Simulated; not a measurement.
# Ag6Ca10, r2SCAN: a self-consistent calculation at fixed positions

Program: an electronic-structure code (development build), plane waves with its own PAW datasets. The cell matches entry 1509954 of the Crystallography Open Database, at 1.010 times its volume per atom.

## Input

Lengths are in Å, energies in eV and positions fractional. Keys for the starting density, mixing and convergence are left out.

```yaml
crystal:
  lattice:
    - [-4.03280948, 4.03280948, 7.53035242]
    - [4.03280948, -4.03280948, 7.53035242]
    - [4.03280948, 4.03280948, -7.53035242]
  atoms:
    - { symbol: Ag, position: [0.25, 0.25, 0.0] }
    - { symbol: Ag, position: [0.75, 0.75, 0.0] }
    - { symbol: Ca, position: [0.0, 0.0, 0.0] }
    - { symbol: Ca, position: [0.5, 0.5, 0.0] }
    - { symbol: Ag, position: [0.878, 0.378, 0.256] }
    - { symbol: Ag, position: [0.378, 0.122, 0.5] }
    - { symbol: Ag, position: [0.122, 0.622, 0.744] }
    - { symbol: Ag, position: [0.622, 0.878, 0.5] }
    - { symbol: Ca, position: [0.814, 0.314, 0.828] }
    - { symbol: Ca, position: [0.314, 0.486, 0.5] }
    - { symbol: Ca, position: [0.486, 0.986, 0.172] }
    - { symbol: Ca, position: [0.986, 0.814, 0.5] }
    - { symbol: Ca, position: [0.686, 0.514, 0.5] }
    - { symbol: Ca, position: [0.186, 0.686, 0.172] }
    - { symbol: Ca, position: [0.014, 0.186, 0.5] }
    - { symbol: Ca, position: [0.514, 0.014, 0.828] }
kpoints:
  mp_grid: { grid: [3, 3, 3], shift: [0.0, 0.0, 0.0] }
magnetization:
  spin_polarized: false
scf:
  occupations: { method: fermi_dirac, width: 0.0897 }
  lower_state_search: "off"
hamiltonian:
  pseudopotentials: { kind: paw }
  xc: r2scan
basis:
  ecutwfc: 500
```

## Result

- Free energy: -63844.4261 eV per cell, -3990.2766 eV per atom (its zero depends on the PAW datasets)
- Energy extrapolated to zero smearing: -63844.2854 eV per cell
- Valence electrons: 214
- k-points at the start of the run: 6
- Spin: not polarised

Electrons near each atom are the smooth valence density's integral over a sphere (radii in Å: Ag 1.40, Ca 1.40). The spheres may overlap, only waves up to 11 Å⁻¹ are summed, and the values aren't ionic charges.

| Atom | Electrons |
|---|---|
| Ag 1 | 18.00 |
| Ag 2 | 18.00 |
| Ca 3 | 8.36 |
| Ca 4 | 8.36 |
| Ag 5 | 18.09 |
| Ag 6 | 18.09 |
| Ag 7 | 18.09 |
| Ag 8 | 18.09 |
| Ca 9 | 8.32 |
| Ca 10 | 8.32 |
| Ca 11 | 8.32 |
| Ca 12 | 8.32 |
| Ca 13 | 8.32 |
| Ca 14 | 8.32 |
| Ca 15 | 8.32 |
| Ca 16 | 8.32 |

Long-wave Fourier components of the smooth valence density, as its integral over the cell times exp(-iG·r), in electrons:

| h k l | d, Å | Re | Im |
|---|---|---|---|
| 1 1 -1 | 7.530 | 31.3 | 0.00 |
| 0 0 1 | 5.703 | -2.16 | 0.00 |
| 1 -1 0 | 5.703 | -2.16 | 0.00 |
| 0 2 -1 | 4.546 | -44.9 | 0.00 |
| 1 1 0 | 4.546 | -44.9 | 0.00 |
| 1 1 -2 | 4.546 | -44.9 | 0.00 |
| 2 0 -1 | 4.546 | -44.9 | 0.00 |
| 1 -1 1 | 4.033 | 20.2 | 0.00 |
| 1 -1 -1 | 4.033 | 20.2 | 0.00 |
| 2 2 -2 | 3.765 | 58.0 | 0.00 |
| 0 2 0 | 3.555 | -6.41 | 0.00 |
| 0 2 -2 | 3.555 | -6.41 | 0.00 |
| 2 0 0 | 3.555 | -6.41 | 0.00 |
| 2 0 -2 | 3.555 | -6.41 | 0.00 |

This state isn't known to be the ground state.
